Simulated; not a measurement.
# NiOI, PBE: a self-consistent calculation at fixed positions

Program: an electronic-structure code (development build), plane waves with its own PAW datasets. The system is an isolated atom, molecule or cluster in a periodic box.

## Input

Lengths are in Å, energies in eV and positions fractional. Keys for the starting density, mixing and convergence are left out.

```yaml
crystal:
  lattice:
    - [11.927101, 0.0, 0.0]
    - [0.0, 13.921187, 0.0]
    - [0.0, 0.0, 10.992848]
  atoms:
    - { symbol: Ni, position: [0.484833032, 0.472246561, 0.482809665] }
    - { symbol: O, position: [0.423510441, 0.362846343, 0.459503494] }
    - { symbol: I, position: [0.576489559, 0.637153657, 0.540496506] }
kpoints:
  mp_grid: { grid: [1, 1, 1], shift: [0.0, 0.0, 0.0] }
magnetization:
  spin_polarized: false
scf:
  occupations: { method: cold, width: 0.0544 }
  lower_state_search: "off"
hamiltonian:
  pseudopotentials: { kind: paw }
  xc: pbe
basis:
  ecutwfc: 420
```

## Result

- Free energy: -13915.0577 eV per cell, -4638.3526 eV per atom (its zero depends on the PAW datasets)
- Energy extrapolated to zero smearing: -13915.0466 eV per cell
- Valence electrons: 41
- k-points at the start of the run: 1
- Spin: not polarised

Electrons near each atom are the smooth valence density's integral over a sphere (radii in Å: Ni 1.38, O 0.95, I 1.40). The spheres may overlap, only waves up to 11 Å⁻¹ are summed, and the values aren't ionic charges.

| Atom | Electrons |
|---|---|
| Ni 1 | 17.64 |
| O 2 | 5.38 |
| I 3 | 14.99 |

Long-wave Fourier components of the smooth valence density, as its integral over the cell times exp(-iG·r), in electrons:

| h k l | d, Å | Re | Im |
|---|---|---|---|
| 0 1 0 | 13.921 | -32.0 | 4.84 |
| 1 0 0 | 11.927 | -37.2 | 3.07 |
| 0 0 1 | 10.993 | -38.8 | 0.69 |
| 1 1 0 | 9.057 | 21.5 | -5.11 |
| 1 -1 0 | 9.057 | 37.4 | 2.32 |
| 0 1 1 | 8.627 | 25.9 | -4.07 |
| 0 1 -1 | 8.627 | 34.8 | -4.45 |
| 1 0 1 | 8.083 | 32.6 | -3.06 |
| 1 0 -1 | 8.083 | 37.9 | -2.38 |
| 1 1 1 | 6.990 | -15.0 | 3.25 |
| 1 1 -1 | 6.990 | -26.3 | 5.61 |
| 1 -1 1 | 6.990 | -37.5 | -1.66 |
| 1 -1 -1 | 6.990 | -33.3 | -2.44 |
| 0 2 0 | 6.961 | 12.5 | -3.61 |

This state isn't known to be the ground state.
